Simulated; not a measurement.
# Cu5Al5, PBEsol: a self-consistent calculation at fixed positions

Program: an electronic-structure code (development build), plane waves with its own PAW datasets. The cell matches entry 9017529 of the Crystallography Open Database, at 1.010 times its volume per atom.

## Input

Lengths are in Å, energies in eV and positions fractional. Keys for the starting density, mixing and convergence are left out.

```yaml
crystal:
  lattice:
    - [0.0, 4.11822, 0.0]
    - [2.078492, -2.05911, -5.683805]
    - [-6.052429, 2.05911, 0.0]
  atoms:
    - { symbol: Cu, position: [0.0, 0.0, 0.0] }
    - { symbol: Cu, position: [0.256, 0.24, 0.728] }
    - { symbol: Cu, position: [0.744, 0.76, 0.272] }
    - { symbol: Cu, position: [0.109, 0.772, 0.554] }
    - { symbol: Cu, position: [0.891, 0.228, 0.446] }
    - { symbol: Al, position: [0.5, 0.5, 0.5] }
    - { symbol: Al, position: [0.155, 0.457, 0.147] }
    - { symbol: Al, position: [0.845, 0.543, 0.853] }
    - { symbol: Al, position: [0.382, 0.987, 0.223] }
    - { symbol: Al, position: [0.618, 0.013, 0.777] }
kpoints:
  mp_grid: { grid: [5, 3, 3], shift: [0.5, 0.0, 0.0] }
magnetization:
  spin_polarized: false
scf:
  occupations: { method: methfessel_paxton, width: 0.0162 }
  lower_state_search: "off"
hamiltonian:
  pseudopotentials: { kind: paw }
  xc: pbesol
basis:
  ecutwfc: 420
```

## Result

- Free energy: -35568.7895 eV per cell, -3556.8790 eV per atom (its zero depends on the PAW datasets)
- Energy extrapolated to zero smearing: -35568.7895 eV per cell
- Valence electrons: 110
- k-points at the start of the run: 23
- Spin: not polarised

Electrons near each atom are the smooth valence density's integral over a sphere (radii in Å: Cu 1.40, Al 1.40). The spheres may overlap, only waves up to 11 Å⁻¹ are summed, and the values aren't ionic charges.

| Atom | Electrons |
|---|---|
| Cu 1 | 18.96 |
| Cu 2 | 18.89 |
| Cu 3 | 18.89 |
| Cu 4 | 18.82 |
| Cu 5 | 18.82 |
| Al 6 | 2.28 |
| Al 7 | 2.20 |
| Al 8 | 2.20 |
| Al 9 | 2.25 |
| Al 10 | 2.25 |

Long-wave Fourier components of the smooth valence density, as its integral over the cell times exp(-iG·r), in electrons:

| h k l | d, Å | Re | Im |
|---|---|---|---|
| 0 0 1 | 5.684 | -19.2 | 0.00 |
| 0 1 0 | 5.684 | 22.7 | 0.00 |
| 0 1 -1 | 4.960 | -9.41 | 0.00 |
| 1 0 0 | 3.804 | 38.0 | 0.00 |
| 1 -1 1 | 3.804 | 38.0 | 0.00 |
| 1 0 1 | 3.541 | 29.3 | 0.00 |
| 1 -1 0 | 3.541 | 29.3 | 0.00 |
| 0 1 1 | 3.468 | 31.5 | 0.00 |
| 0 1 -2 | 2.985 | 4.81 | 0.00 |
| 0 2 -1 | 2.985 | 43.6 | 0.00 |
| 1 0 -1 | 2.882 | -39.1 | 0.00 |
| 1 -1 2 | 2.882 | -39.1 | 0.00 |
| 1 1 0 | 2.882 | 5.89 | 0.00 |
| 1 -2 1 | 2.882 | 5.89 | 0.00 |

This state isn't known to be the ground state.
